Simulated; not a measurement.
# Sr2O6NH3, r2SCAN: a self-consistent calculation at fixed positions

Program: an electronic-structure code (development build), plane waves with its own PAW datasets. The cell is a known structure type with other elements put in, then strained and with its atoms displaced. It was generated, and needn't be a real material.

## Input

Lengths are in Å, energies in eV and positions fractional. Keys for the starting density, mixing and convergence are left out.

```yaml
crystal:
  lattice:
    - [3.378355, 5.826501, 0.053353]
    - [-3.399564, 5.838746, -0.007715]
    - [0.033623, 0.014507, 3.715355]
  atoms:
    - { symbol: Sr, position: [0.337594, 0.347493, 0.991784] }
    - { symbol: Sr, position: [0.670303, 0.666758, 0.999856] }
    - { symbol: O, position: [0.182545, 0.992188, 0.018039] }
    - { symbol: O, position: [0.011095, 0.804315, 0.024051] }
    - { symbol: O, position: [0.824721, 0.173052, 0.007704] }
    - { symbol: "N", position: [0.976991, 0.01886, 0.986526] }
    - { symbol: O, position: [0.467592, 0.54754, 0.480144] }
    - { symbol: O, position: [0.554906, 0.99331, 0.527011] }
    - { symbol: O, position: [0.984525, 0.474649, 0.484248] }
    - { symbol: H, position: [0.324465, 0.683237, 0.502667] }
    - { symbol: H, position: [0.712663, 0.975999, 0.478257] }
    - { symbol: H, position: [0.998477, 0.302134, 0.517635] }
kpoints:
  mp_grid: { grid: [3, 3, 5], shift: [0.0, 0.5, 0.0] }
magnetization:
  spin_polarized: false
scf:
  occupations: { method: fermi_dirac }
  lower_state_search: "off"
hamiltonian:
  pseudopotentials: { kind: paw }
  xc: r2scan
basis:
  ecutwfc: 500
```

## Result

- Free energy: -10955.8545 eV per cell, -912.9879 eV per atom (its zero depends on the PAW datasets)
- Energy extrapolated to zero smearing: -10955.8545 eV per cell
- Valence electrons: 64
- k-points at the start of the run: 23
- Spin: not polarised

Electrons near each atom are the smooth valence density's integral over a sphere (radii in Å: Sr 1.40, O 0.95, N 1.02, H 0.66). The spheres may overlap, only waves up to 11 Å⁻¹ are summed, and the values aren't ionic charges.

| Atom | Electrons |
|---|---|
| Sr 1 | 7.95 |
| Sr 2 | 8.00 |
| O 3 | 5.90 |
| O 4 | 5.83 |
| O 5 | 6.54 |
| N 6 | 7.24 |
| O 7 | 5.87 |
| O 8 | 5.77 |
| O 9 | 5.68 |
| H 10 | 1.11 |
| H 11 | 0.94 |
| H 12 | 0.75 |

Long-wave Fourier components of the smooth valence density, as its integral over the cell times exp(-iG·r), in electrons:

| h k l | d, Å | Re | Im |
|---|---|---|---|
| 0 1 0 | 5.869 | 0.66 | 1.78 |
| 1 0 0 | 5.850 | 1.67 | 1.59 |
| 1 1 0 | 5.832 | 2.27 | 0.46 |
| 0 0 1 | 3.715 | 12.6 | -1.24 |
| 1 -1 0 | 3.389 | 8.27 | 1.84 |
| 1 2 0 | 3.378 | 8.87 | 0.10 |
| 2 1 0 | 3.367 | 8.29 | -2.40 |
| 1 0 1 | 3.164 | 10.3 | -2.42 |
| 0 1 -1 | 3.156 | 9.49 | -1.49 |
| 1 1 1 | 3.144 | 10.7 | -0.65 |
| 0 1 1 | 3.123 | 11.1 | 0.47 |
| 1 1 -1 | 3.122 | 11.5 | 2.29 |
| 1 0 -1 | 3.109 | 11.2 | 0.47 |
| 0 2 0 | 2.935 | 9.62 | -1.36 |

This state isn't known to be the ground state.
